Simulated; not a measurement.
# Ru2Si2Sm, PBE: a self-consistent calculation at fixed positions

Program: an electronic-structure code (development build), plane waves with its own PAW datasets. The cell is a known structure type with other elements put in, at an estimated volume. It was generated, and needn't be a real material.

## Input

Lengths are in Å, energies in eV and positions fractional. Keys for the starting density, mixing and convergence are left out.

```yaml
crystal:
  lattice:
    - [0.0, 4.27808975, 0.0]
    - [4.27808975, 0.0, 0.0]
    - [2.13904488, 2.13904488, -4.96782452]
  atoms:
    - { symbol: Ru, position: [0.75, 0.25, 0.5], spin: 2.0 }
    - { symbol: Ru, position: [0.25, 0.75, 0.5], spin: 2.0 }
    - { symbol: Si, position: [0.371, 0.371, 0.258] }
    - { symbol: Si, position: [0.629, 0.629, 0.742] }
    - { symbol: Sm, position: [0.0, 0.0, 0.0], spin: 5.0 }
kpoints:
  mp_grid: { grid: [5, 5, 4], shift: [0.0, 0.0, 0.0] }
magnetization:
  spin_polarized: true
scf:
  occupations: { method: methfessel_paxton, width: 0.0527 }
hamiltonian:
  pseudopotentials: { kind: paw }
  xc: pbe
basis:
  ecutwfc: 420
```

## Result

- Free energy: -21277.2318 eV per cell, -4255.4464 eV per atom (its zero depends on the PAW datasets)
- Energy extrapolated to zero smearing: -21277.2322 eV per cell
- Valence electrons: 56
- k-points at the start of the run: 33
- Spin: collinear
- Total spin moment of the cell: about 5.8 μB

Electrons near each atom are the smooth valence density's integral over a sphere (radii in Å: Ru 1.40, Si 1.40, Sm 1.40). The spheres may overlap, only waves up to 11 Å⁻¹ are summed, and the values aren't ionic charges. The spin moments are the program's own, from other spheres that don't overlap.

| Atom | Electrons | Spin moment, μB |
|---|---|---|
| Ru 1 | 15.26 | -0.01 |
| Ru 2 | 15.26 | -0.01 |
| Si 3 | 3.70 | 0.01 |
| Si 4 | 3.70 | 0.01 |
| Sm 5 | 13.68 | 5.55 |

Long-wave Fourier components of the smooth valence density, as its integral over the cell times exp(-iG·r), in electrons:

| h k l | d, Å | Re | Im |
|---|---|---|---|
| 0 0 1 | 4.968 | -14.4 | 0.00 |
| 0 1 1 | 3.929 | 8.20 | 0.00 |
| 1 0 1 | 3.929 | 8.20 | 0.00 |
| 0 1 0 | 3.929 | 8.20 | 0.00 |
| 1 0 0 | 3.929 | 8.20 | 0.00 |
| 1 1 1 | 3.025 | -8.51 | 0.00 |
| 1 -1 0 | 3.025 | -8.51 | 0.00 |
| 0 1 2 | 2.619 | 8.58 | 0.00 |
| 0 1 -1 | 2.619 | 8.58 | 0.00 |
| 1 0 2 | 2.619 | 8.58 | 0.00 |
| 1 0 -1 | 2.619 | 8.58 | 0.00 |
| 1 1 2 | 2.584 | 23.8 | 0.00 |
| 1 -1 1 | 2.584 | 23.8 | 0.00 |
| 1 -1 -1 | 2.584 | 23.8 | 0.00 |

This state isn't known to be the ground state. An open f shell has many self-consistent states, and a run often ends in a higher one.
